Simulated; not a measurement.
# Se4CrNb2, PBE: a self-consistent calculation at fixed positions

Program: an electronic-structure code (development build), plane waves with its own PAW datasets. The cell is strained, with displaced atoms. It was generated, and needn't be a real material.

## Input

Lengths are in Å, energies in eV and positions fractional. Keys for the starting density, mixing and convergence are left out.

```yaml
crystal:
  lattice:
    - [-0.02458, 3.291753, 0.111902]
    - [3.839014, -1.497303, 5.283742]
    - [2.963691, -0.198109, -5.365572]
  atoms:
    - { symbol: Se, position: [0.612924, 0.292903, 0.98506] }
    - { symbol: Se, position: [0.453555, 0.733078, 0.028941] }
    - { symbol: Cr, position: [0.063675, 0.994219, 0.989924] }
    - { symbol: Se, position: [0.929811, 0.808074, 0.586451] }
    - { symbol: Se, position: [0.162794, 0.216238, 0.467288] }
    - { symbol: Nb, position: [0.234887, 0.530735, 0.319542] }
    - { symbol: Nb, position: [0.751826, 0.509167, 0.693674] }
kpoints:
  mp_grid: { grid: [6, 3, 3], shift: [0.5, 0.5, 0.5] }
magnetization:
  spin_polarized: false
scf:
  occupations: { method: methfessel_paxton, width: 0.1044 }
  lower_state_search: "off"
hamiltonian:
  pseudopotentials: { kind: paw }
  xc: pbe
basis:
  ecutwfc: 420
```

## Result

- Free energy: -34360.9315 eV per cell, -4908.7045 eV per atom (its zero depends on the PAW datasets)
- Energy extrapolated to zero smearing: -34360.9318 eV per cell
- Valence electrons: 104
- k-points at the start of the run: 27
- Spin: not polarised

Electrons near each atom are the smooth valence density's integral over a sphere (radii in Å: Se 1.40, Cr 1.40, Nb 1.40). The spheres may overlap, only waves up to 11 Å⁻¹ are summed, and the values aren't ionic charges.

| Atom | Electrons |
|---|---|
| Se 1 | 15.34 |
| Se 2 | 15.43 |
| Cr 3 | 13.69 |
| Se 4 | 15.67 |
| Se 5 | 15.39 |
| Nb 6 | 11.74 |
| Nb 7 | 11.96 |

Long-wave Fourier components of the smooth valence density, as its integral over the cell times exp(-iG·r), in electrons:

| h k l | d, Å | Re | Im |
|---|---|---|---|
| 0 1 0 | 5.931 | -6.14 | 2.95 |
| 0 0 1 | 5.529 | 6.05 | 4.32 |
| 0 1 -1 | 5.345 | 12.3 | -0.32 |
| 0 1 1 | 3.385 | 1.78 | 3.50 |
| 0 2 -1 | 3.259 | 8.69 | 3.67 |
| 1 0 0 | 3.183 | 6.41 | -4.45 |
| 1 -1 0 | 3.151 | 18.9 | -7.63 |
| 0 1 -2 | 3.057 | 0.48 | -3.96 |
| 1 0 -1 | 2.978 | -6.29 | 0.83 |
| 0 2 0 | 2.965 | -15.5 | 3.45 |
| 1 -1 1 | 2.818 | 5.30 | 3.61 |
| 0 0 2 | 2.764 | 34.1 | -4.87 |
| 0 2 -2 | 2.673 | -35.9 | -1.37 |
| 1 -1 -1 | 2.664 | -30.9 | -4.72 |

This state isn't known to be the ground state.
